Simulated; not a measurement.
# ErO6SbLi2, PBE: a self-consistent calculation at fixed positions

Program: an electronic-structure code (development build), plane waves with its own PAW datasets. The cell is a known structure type with other elements put in, at an estimated volume. It was generated, and needn't be a real material.

## Input

Lengths are in Å, energies in eV and positions fractional. Keys for the starting density, mixing and convergence are left out.

```yaml
crystal:
  lattice:
    - [0.0, 3.73759721, 3.73759721]
    - [3.73759721, 0.0, 3.73759721]
    - [3.73759721, 3.73759721, 0.0]
  atoms:
    - { symbol: Er, position: [0.5, 0.5, 0.5] }
    - { symbol: O, position: [0.765, 0.235, 0.235] }
    - { symbol: O, position: [0.235, 0.765, 0.235] }
    - { symbol: O, position: [0.235, 0.765, 0.765] }
    - { symbol: O, position: [0.765, 0.235, 0.765] }
    - { symbol: O, position: [0.235, 0.235, 0.765] }
    - { symbol: O, position: [0.765, 0.765, 0.235] }
    - { symbol: Sb, position: [0.0, 0.0, 0.0] }
    - { symbol: Li, position: [0.25, 0.25, 0.25] }
    - { symbol: Li, position: [0.75, 0.75, 0.75] }
kpoints:
  mp_grid: { grid: [4, 4, 4], shift: [0.0, 0.0, 0.0] }
magnetization:
  spin_polarized: true
scf:
  occupations: { method: gaussian, width: 0.0354 }
hamiltonian:
  pseudopotentials: { kind: paw }
  xc: pbe
basis:
  ecutwfc: 420
```

## Result

- Free energy: -22380.6520 eV per cell, -2238.0652 eV per atom (its zero depends on the PAW datasets)
- Energy extrapolated to zero smearing: -22380.6495 eV per cell
- Valence electrons: 79
- k-points at the start of the run: 36 (the crystal's symmetry wasn't imposed)
- Spin: collinear
- Total spin moment of the cell: about 5.0 μB

Electrons near each atom are the smooth valence density's integral over a sphere (radii in Å: Er 1.40, O 0.95, Sb 1.40, Li 1.40). The spheres may overlap, only waves up to 11 Å⁻¹ are summed, and the values aren't ionic charges. The spin moments are the program's own, from other spheres that don't overlap.

| Atom | Electrons | Spin moment, μB |
|---|---|---|
| Er 1 | 21.21 | 3.27 |
| O 2 | 5.93 | 0.24 |
| O 3 | 5.92 | 0.24 |
| O 4 | 5.93 | 0.24 |
| O 5 | 5.92 | 0.24 |
| O 6 | 5.93 | 0.24 |
| O 7 | 5.93 | 0.24 |
| Sb 8 | 16.80 | 0.02 |
| Li 9 | 2.40 | -0.01 |
| Li 10 | 2.40 | -0.01 |

Long-wave Fourier components of the smooth valence density, as its integral over the cell times exp(-iG·r), in electrons:

| h k l | d, Å | Re | Im |
|---|---|---|---|
| 0 0 1 | 4.316 | -3.36 | 0.00 |
| 0 1 0 | 4.316 | -3.36 | 0.00 |
| 1 0 0 | 4.316 | -3.36 | 0.00 |
| 1 1 1 | 4.316 | -3.36 | 0.00 |
| 0 1 1 | 3.738 | 32.8 | 0.00 |
| 1 0 1 | 3.738 | 32.8 | 0.00 |
| 1 1 0 | 3.738 | 32.8 | 0.00 |
| 1 2 1 | 2.643 | 16.3 | 0.00 |
| 2 1 1 | 2.643 | 16.3 | 0.00 |
| 0 1 -1 | 2.643 | 16.3 | 0.00 |
| 1 0 -1 | 2.643 | 16.3 | 0.00 |
| 1 1 2 | 2.643 | 16.3 | 0.00 |
| 1 -1 0 | 2.643 | 16.3 | 0.00 |
| 0 1 2 | 2.254 | -5.21 | 0.00 |

This state isn't known to be the ground state. An open f shell has many self-consistent states, and a run often ends in a higher one.
